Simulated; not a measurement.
# PdRb2Cl6, PBE: a self-consistent calculation at fixed positions

Program: an electronic-structure code (development build), plane waves with its own PAW datasets. The cell is disordered. It was generated, and needn't be a real material.

## Input

Lengths are in Å, energies in eV and positions fractional. Keys for the starting density, mixing and convergence are left out.

```yaml
crystal:
  lattice:
    - [6.826135, -1.285525, -0.966609]
    - [-0.229067, 6.099844, -0.417649]
    - [0.114362, -0.546773, 6.422875]
  atoms:
    - { symbol: Pd, position: [0.756061, 0.447064, 0.112327] }
    - { symbol: Rb, position: [0.236598, 0.406556, 0.988833] }
    - { symbol: Rb, position: [0.121734, 0.939875, 0.424443] }
    - { symbol: Cl, position: [0.592833, 0.836523, 0.315203] }
    - { symbol: Cl, position: [0.632916, 0.79396, 0.91794] }
    - { symbol: Cl, position: [0.378228, 0.485716, 0.516592] }
    - { symbol: Cl, position: [0.00443, 0.839864, 0.897256] }
    - { symbol: Cl, position: [0.757844, 0.575481, 0.591289] }
    - { symbol: Cl, position: [0.588228, 0.085699, 0.677138] }
kpoints:
  mp_grid: { grid: [3, 3, 3], shift: [0.5, 0.0, 0.0] }
magnetization:
  spin_polarized: false
scf:
  occupations: { method: fermi_dirac }
  lower_state_search: "off"
hamiltonian:
  pseudopotentials: { kind: paw }
  xc: pbe
basis:
  ecutwfc: 420
```

## Result

- Free energy: -19986.5459 eV per cell, -2220.7273 eV per atom (its zero depends on the PAW datasets)
- Energy extrapolated to zero smearing: -19986.4031 eV per cell
- Valence electrons: 78
- k-points at the start of the run: 14
- Spin: not polarised

Electrons near each atom are the smooth valence density's integral over a sphere (radii in Å: Pd 1.40, Rb 1.40, Cl 1.28). The spheres may overlap, only waves up to 11 Å⁻¹ are summed, and the values aren't ionic charges.

| Atom | Electrons |
|---|---|
| Pd 1 | 16.84 |
| Rb 2 | 7.45 |
| Rb 3 | 7.45 |
| Cl 4 | 6.06 |
| Cl 5 | 6.05 |
| Cl 6 | 6.14 |
| Cl 7 | 6.17 |
| Cl 8 | 6.05 |
| Cl 9 | 6.06 |

Long-wave Fourier components of the smooth valence density, as the integral over the cell of the density times exp(-iG·r), in electrons:

| h k l | d, Å | Re | Im |
|---|---|---|---|
| 1 0 0 | 6.788 | -5.92 | 16.6 |
| 0 0 1 | 6.307 | 6.94 | -2.84 |
| 0 1 0 | 5.884 | -12.6 | 8.33 |
| 1 -1 0 | 5.059 | 7.30 | -10.6 |
| 1 0 -1 | 4.985 | 1.63 | 10.4 |
| 0 1 -1 | 4.750 | -9.65 | -10.3 |
| 1 0 1 | 4.325 | 9.31 | 7.79 |
| 1 -1 1 | 4.045 | -6.67 | 0.43 |
| 1 1 0 | 4.013 | -1.36 | -7.29 |
| 0 1 1 | 3.961 | -12.1 | 3.66 |
| 1 -1 -1 | 3.854 | 1.83 | -3.64 |
| 1 1 -1 | 3.755 | 9.85 | 0.47 |
| 2 0 0 | 3.394 | -14.0 | -11.5 |
| 2 -1 0 | 3.285 | 16.4 | -23.2 |

This state isn't known to be the ground state.
